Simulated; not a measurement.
# Na2S6P2, LDA: a self-consistent calculation at fixed positions

Program: an electronic-structure code (development build), plane waves with its own PAW datasets. The cell is a known structure type with other elements put in, then strained and with its atoms displaced. It was generated, and needn't be a real material.

## Input

Lengths are in Å, energies in eV and positions fractional. Keys for the starting density, mixing and convergence are left out.

```yaml
crystal:
  lattice:
    - [6.004914, 0.009761, 0.038651]
    - [2.993996, -5.146075, 0.058438]
    - [1.965877, 0.052122, -6.483382]
  atoms:
    - { symbol: Na, position: [0.333301, 0.329809, 0.001281] }
    - { symbol: Na, position: [0.672535, 0.661566, 0.000678] }
    - { symbol: S, position: [0.759766, 0.001419, 0.753817] }
    - { symbol: S, position: [0.24223, 0.008087, 0.248692] }
    - { symbol: P, position: [0.058268, 0.999052, 0.828954] }
    - { symbol: P, position: [0.945585, 0.991809, 0.170892] }
    - { symbol: S, position: [0.420217, 0.665644, 0.746603] }
    - { symbol: S, position: [0.911474, 0.671145, 0.247007] }
    - { symbol: S, position: [0.589217, 0.332568, 0.253858] }
    - { symbol: S, position: [0.081924, 0.332091, 0.752213] }
kpoints:
  mp_grid: { grid: [4, 4, 3], shift: [0.0, 0.0, 0.5] }
magnetization:
  spin_polarized: false
scf:
  occupations: { method: fermi_dirac }
  lower_state_search: "off"
hamiltonian:
  pseudopotentials: { kind: paw }
  xc: lda
basis:
  ecutwfc: 420
```

## Result

- Free energy: -9605.3358 eV per cell, -960.5336 eV per atom (its zero depends on the PAW datasets)
- Energy extrapolated to zero smearing: -9605.1773 eV per cell
- Valence electrons: 64
- k-points at the start of the run: 26
- Spin: not polarised

Electrons near each atom are the smooth valence density's integral over a sphere (radii in Å: Na 1.40, S 1.32, P 1.39). The spheres may overlap, only waves up to 11 Å⁻¹ are summed, and the values aren't ionic charges.

| Atom | Electrons |
|---|---|
| Na 1 | 8.68 |
| Na 2 | 8.70 |
| S 3 | 5.41 |
| S 4 | 5.34 |
| P 5 | 5.51 |
| P 6 | 5.48 |
| S 7 | 5.31 |
| S 8 | 5.39 |
| S 9 | 5.31 |
| S 10 | 5.34 |

Long-wave Fourier components of the smooth valence density, as its integral over the cell times exp(-iG·r), in electrons:

| h k l | d, Å | Re | Im |
|---|---|---|---|
| 0 0 1 | 6.495 | 20.2 | -0.10 |
| 0 1 0 | 5.151 | -1.04 | -0.28 |
| 1 1 0 | 5.029 | -1.47 | -0.25 |
| 1 0 0 | 5.023 | -0.86 | 0.45 |
| 1 0 1 | 4.579 | -2.37 | 0.22 |
| 1 1 1 | 4.540 | -3.40 | 0.38 |
| 0 1 -1 | 4.066 | -4.75 | -0.06 |
| 0 1 1 | 4.006 | -4.76 | -0.15 |
| 1 1 -1 | 3.581 | -6.97 | -0.25 |
| 1 0 -1 | 3.558 | -6.07 | 0.13 |
| 0 0 2 | 3.248 | -5.58 | -0.09 |
| 1 0 2 | 3.114 | -7.90 | -0.05 |
| 1 1 2 | 3.088 | -8.00 | 0.24 |
| 2 1 1 | 2.962 | 15.8 | -0.17 |

This state isn't known to be the ground state.
